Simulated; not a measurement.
# BeK4P2, a composed functional: a self-consistent calculation at fixed positions

Program: an electronic-structure code (development build), plane waves with its own PAW datasets. The cell is a known structure type with other elements put in, then strained and with its atoms displaced. It was generated, and needn't be a real material.

## Input

Lengths are in Å, energies in eV and positions fractional. Keys for the starting density, mixing and convergence are left out.

```yaml
crystal:
  lattice:
    - [2.979157, 4.922179, -0.027682]
    - [-2.709836, 4.766687, 0.224911]
    - [-0.472174, -3.057231, 8.328025]
  atoms:
    - { symbol: Be, position: [0.996286, 0.024158, 0.002449] }
    - { symbol: K, position: [0.369136, 0.373499, 0.129139] }
    - { symbol: K, position: [0.619774, 0.621291, 0.874478] }
    - { symbol: P, position: [0.054727, 0.076849, 0.222567] }
    - { symbol: P, position: [0.930913, 0.92314, 0.771757] }
    - { symbol: K, position: [0.211161, 0.198182, 0.61353] }
    - { symbol: K, position: [0.763236, 0.796955, 0.370607] }
kpoints:
  mp_grid: { grid: [2, 3, 1], shift: [0, 0, 0] }
magnetization:
  spin_polarized: false
scf:
  occupations: { method: fermi_dirac, width: 0.0111 }
hamiltonian:
  pseudopotentials: { kind: paw }
  xc:
    exchange: pbe
    correlation: pbe
    exx: { coeff: 0.445, omega: 0.266 }
basis:
  ecutwfc: 420
```

## Result

The hybrid ran on the mesh above. Its free energy and density were then corrected to a 4×4×2 mesh, by adding the change that a PBE run showed between the two meshes.

- Free energy: -7766.0850 eV per cell, -1109.4407 eV per atom (its zero depends on the PAW datasets)
- Valence electrons: 48
- k-points at the start of the run: 4
- Spin: not polarised

Electrons near each atom are the smooth valence density's integral over a sphere (radii in Å: Be 1.31, K 1.40, P 1.39). The spheres may overlap, only waves up to 11 Å⁻¹ are summed, and the values aren't ionic charges.

| Atom | Electrons |
|---|---|
| Be 1 | 2.43 |
| K 2 | 7.84 |
| K 3 | 7.84 |
| P 4 | 4.57 |
| P 5 | 4.48 |
| K 6 | 7.83 |
| K 7 | 7.83 |

Long-wave Fourier components of the smooth valence density, as its integral over the cell times exp(-iG·r), in electrons:

| h k l | d, Å | Re | Im |
|---|---|---|---|
| 0 0 1 | 8.362 | 2.78 | -0.67 |
| 1 0 0 | 4.865 | 0.81 | 0.18 |
| 0 1 0 | 4.772 | 2.25 | -0.30 |
| 1 0 -1 | 4.753 | -5.62 | -0.15 |
| 1 1 -1 | 4.709 | 2.27 | -0.36 |
| 1 1 0 | 4.581 | -6.06 | -1.07 |
| 0 1 -1 | 4.318 | -6.30 | 0.21 |
| 0 0 2 | 4.181 | -5.18 | -0.21 |
| 0 1 1 | 3.991 | -8.09 | 0.12 |
| 1 0 1 | 3.811 | -5.80 | 0.51 |
| 1 1 -2 | 3.749 | -8.25 | -0.94 |
| 1 0 -2 | 3.655 | 17.0 | 0.30 |
| 1 1 1 | 3.562 | 16.7 | 1.62 |
| 0 1 -2 | 3.297 | 16.1 | -0.51 |

This state isn't known to be the ground state.
